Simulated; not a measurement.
# Ce2Fe10, PBE: a self-consistent calculation at fixed positions

Program: an electronic-structure code (development build), plane waves with its own PAW datasets. The cell is a known structure type with other elements put in, at an estimated volume. It was generated, and needn't be a real material.

## Input

Lengths are in Å, energies in eV and positions fractional. Keys for the starting density, mixing and convergence are left out.

```yaml
crystal:
  lattice:
    - [2.51898127, 4.36300843, 0.0]
    - [-2.51898228, 4.36300843, 4.21523222]
    - [5.03796355, 0.0, 4.21523222]
  atoms:
    - { symbol: Ce, position: [0.0, 0.0, 0.0], spin: 1.0 }
    - { symbol: Ce, position: [0.5, 0.5, 0.5], spin: -1.0 }
    - { symbol: Fe, position: [0.0, 0.6667, 0.3333], spin: 4.0 }
    - { symbol: Fe, position: [0.5, 0.1667, 0.8333], spin: -4.0 }
    - { symbol: Fe, position: [0.49995, 0.83335, 0.16665], spin: 4.0 }
    - { symbol: Fe, position: [0.99995, 0.33335, 0.66665], spin: -4.0 }
    - { symbol: Fe, position: [0.0, 0.0, 0.5], spin: 4.0 }
    - { symbol: Fe, position: [0.5, 0.5, 0.0], spin: -4.0 }
    - { symbol: Fe, position: [0.25, 0.25, 0.25], spin: 4.0 }
    - { symbol: Fe, position: [0.75, 0.75, 0.75], spin: -4.0 }
    - { symbol: Fe, position: [0.0, 0.5, 0.0], spin: 4.0 }
    - { symbol: Fe, position: [0.5, 0.0, 0.5], spin: -4.0 }
kpoints:
  mp_grid: { grid: [4, 3, 3], shift: [0.0, 0.5, 0.5] }
magnetization:
  spin_polarized: true
scf:
  occupations: { method: fermi_dirac }
hamiltonian:
  pseudopotentials: { kind: paw }
  xc: pbe
basis:
  ecutwfc: 420
```

## Result

- Free energy: -57956.0526 eV per cell, -4829.6711 eV per atom (its zero depends on the PAW datasets)
- Energy extrapolated to zero smearing: -57955.7775 eV per cell
- Valence electrons: 184
- k-points at the start of the run: 19
- Spin: collinear
- Total spin moment of the cell: about -21.0 μB

Electrons near each atom are the smooth valence density's integral over a sphere (radii in Å: Ce 1.40, Fe 1.40). The spheres may overlap, only waves up to 11 Å⁻¹ are summed, and the values aren't ionic charges. The spin moments are the program's own, from other spheres that don't overlap.

| Atom | Electrons | Spin moment, μB |
|---|---|---|
| Ce 1 | 9.40 | 0.75 |
| Ce 2 | 9.40 | 0.75 |
| Fe 3 | 15.74 | -2.36 |
| Fe 4 | 15.74 | -2.36 |
| Fe 5 | 15.74 | -2.36 |
| Fe 6 | 15.74 | -2.36 |
| Fe 7 | 15.77 | -2.38 |
| Fe 8 | 15.77 | -2.38 |
| Fe 9 | 15.77 | -2.38 |
| Fe 10 | 15.77 | -2.38 |
| Fe 11 | 15.77 | -2.38 |
| Fe 12 | 15.77 | -2.38 |

Long-wave Fourier components of the smooth valence density, as its integral over the cell times exp(-iG·r), in electrons:

| h k l | d, Å | Re | Im |
|---|---|---|---|
| 1 1 0 | 4.363 | -39.2 | 0.00 |
| 0 1 -1 | 4.363 | -39.2 | 0.01 |
| 1 0 1 | 4.363 | -39.2 | -0.01 |
| 0 1 1 | 4.215 | -12.4 | 0.00 |
| 1 0 -1 | 3.031 | 9.29 | 0.00 |
| 1 2 1 | 3.031 | 9.29 | 0.00 |
| 0 0 2 | 3.031 | 9.28 | -0.01 |
| 0 2 0 | 3.031 | 9.28 | 0.01 |
| 1 1 2 | 3.031 | 9.28 | -0.01 |
| 1 -1 0 | 3.031 | 9.28 | -0.01 |
| 1 2 -1 | 2.519 | 26.7 | -0.01 |
| 2 1 1 | 2.519 | 26.7 | 0.01 |
| 1 -1 2 | 2.519 | 26.7 | 0.03 |
| 2 2 0 | 2.182 | 40.3 | 0.00 |

This state isn't known to be the ground state. An open f shell has many self-consistent states, and a run often ends in a higher one.
